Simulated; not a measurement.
# Pb2Al2Sr, PBE: a self-consistent calculation at fixed positions

Program: an electronic-structure code (development build), plane waves with its own PAW datasets. The cell is a crystal's, with a point defect. It was generated, and needn't be a real material.

## Input

Lengths are in Å, energies in eV and positions fractional. Keys for the starting density, mixing and convergence are left out.

```yaml
crystal:
  lattice:
    - [-0.04161, 4.477219, 0.014227]
    - [4.50279, -0.04161, 0.069995]
    - [2.142782, 2.199957, -5.526219]
  atoms:
    - { symbol: Pb, position: [0.398166, 0.362533, 0.202219] }
    - { symbol: Al, position: [0.655292, 0.587976, 0.762862] }
    - { symbol: Sr, position: [0.029641, 0.052799, 0.006932] }
    - { symbol: Pb, position: [0.690279, 0.177902, 0.484291] }
    - { symbol: Al, position: [0.330362, 0.681341, 0.382819] }
kpoints:
  mp_grid: { grid: [4, 4, 3], shift: [0.0, 0.5, 0.0] }
magnetization:
  spin_polarized: false
scf:
  occupations: { method: methfessel_paxton, width: 0.0143 }
  lower_state_search: "off"
hamiltonian:
  pseudopotentials: { kind: paw }
  xc: pbe
basis:
  ecutwfc: 420
```

## Result

- Free energy: -28425.9567 eV per cell, -5685.1913 eV per atom (its zero depends on the PAW datasets)
- Energy extrapolated to zero smearing: -28425.9567 eV per cell
- Valence electrons: 44
- k-points at the start of the run: 24
- Spin: not polarised

Electrons near each atom are the smooth valence density's integral over a sphere (radii in Å: Pb 1.40, Al 1.40, Sr 1.40). The spheres may overlap, only waves up to 11 Å⁻¹ are summed, and the values aren't ionic charges.

| Atom | Electrons |
|---|---|
| Pb 1 | 12.82 |
| Al 2 | 2.19 |
| Sr 3 | 8.21 |
| Pb 4 | 12.41 |
| Al 5 | 2.71 |

Long-wave Fourier components of the smooth valence density, as its integral over the cell times exp(-iG·r), in electrons:

| h k l | d, Å | Re | Im |
|---|---|---|---|
| 0 0 1 | 5.566 | -1.62 | -11.7 |
| 0 1 0 | 4.219 | 2.27 | -16.6 |
| 1 0 0 | 4.163 | -6.60 | 2.02 |
| 1 0 1 | 4.144 | 1.26 | -3.76 |
| 0 1 1 | 4.128 | -7.81 | 8.29 |
| 1 -1 0 | 3.204 | 4.95 | -0.12 |
| 1 1 1 | 3.145 | 7.13 | -7.53 |
| 0 1 -1 | 2.908 | 5.69 | -0.62 |
| 1 0 -1 | 2.866 | 9.27 | -13.9 |
| 1 0 2 | 2.847 | 3.07 | 11.0 |
| 0 1 2 | 2.820 | 8.82 | -0.79 |
| 1 -1 1 | 2.798 | 12.2 | -6.19 |
| 0 0 2 | 2.783 | 4.84 | -2.54 |
| 1 1 0 | 2.770 | 9.06 | 9.51 |

This state isn't known to be the ground state.
